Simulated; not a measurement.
# SrAs6ZrTe, a composed functional: a self-consistent calculation at fixed positions

Program: an electronic-structure code (development build), plane waves with its own PAW datasets. The cell is a known structure type with other elements put in, at an estimated volume. It was generated, and needn't be a real material.

## Input

Lengths are in Å, energies in eV and positions fractional. Keys for the starting density, mixing and convergence are left out.

```yaml
crystal:
  lattice:
    - [3.010583, 5.214482, 0.0]
    - [-3.010583, 5.214482, 0.0]
    - [0.0, 0.0, 6.423253]
  atoms:
    - { symbol: Sr, position: [0.0, 0.0, 0.0] }
    - { symbol: As, position: [0.38, 0.625, 0.3111] }
    - { symbol: As, position: [0.995, 0.38, 0.3111] }
    - { symbol: As, position: [0.625, 0.995, 0.3111] }
    - { symbol: As, position: [0.995, 0.625, 0.6889] }
    - { symbol: As, position: [0.625, 0.38, 0.6889] }
    - { symbol: As, position: [0.38, 0.995, 0.6889] }
    - { symbol: Zr, position: [0.6667, 0.6666, 0.5] }
    - { symbol: Te, position: [0.3333, 0.3334, 0.5] }
kpoints:
  mp_grid: { grid: [4, 4, 3], shift: [0.0, 0.0, 0.0] }
magnetization:
  spin_polarized: false
scf:
  occupations: { method: fermi_dirac }
  lower_state_search: "off"
hamiltonian:
  pseudopotentials: { kind: paw }
  xc: { exchange: r2scan, correlation: pbe }
basis:
  ecutwfc: 500
```

## Result

- Free energy: -43911.3428 eV per cell, -4879.0381 eV per atom (its zero depends on the PAW datasets)
- Energy extrapolated to zero smearing: -43911.2397 eV per cell
- Valence electrons: 128
- k-points at the start of the run: 17
- Spin: not polarised

Electrons near each atom are the smooth valence density's integral over a sphere (radii in Å: Sr 1.40, As 1.40, Zr 1.40, Te 1.40). The spheres may overlap, only waves up to 11 Å⁻¹ are summed, and the values aren't ionic charges.

| Atom | Electrons |
|---|---|
| Sr 1 | 8.07 |
| As 2 | 14.67 |
| As 3 | 14.67 |
| As 4 | 14.67 |
| As 5 | 14.67 |
| As 6 | 14.67 |
| As 7 | 14.67 |
| Zr 8 | 11.90 |
| Te 9 | 15.41 |

Long-wave Fourier components of the smooth valence density, as its integral over the cell times exp(-iG·r), in electrons:

| h k l | d, Å | Re | Im |
|---|---|---|---|
| 0 0 1 | 6.423 | -46.4 | 0.00 |
| 0 1 0 | 5.215 | -15.1 | -1.69 |
| 1 0 0 | 5.215 | -15.1 | -1.69 |
| 1 1 0 | 5.215 | -15.1 | 1.69 |
| 0 1 1 | 4.048 | 19.7 | 2.46 |
| 0 1 -1 | 4.048 | 19.7 | 2.46 |
| 1 0 1 | 4.048 | 19.7 | 2.46 |
| 1 0 -1 | 4.048 | 19.7 | 2.46 |
| 1 1 1 | 4.048 | 19.7 | -2.46 |
| 1 1 -1 | 4.048 | 19.7 | -2.46 |
| 0 0 2 | 3.212 | -24.1 | 0.00 |
| 1 2 0 | 3.011 | -8.26 | 0.00 |
| 1 -1 0 | 3.011 | -8.26 | 0.00 |
| 2 1 0 | 3.011 | -8.26 | 0.00 |

This state isn't known to be the ground state.
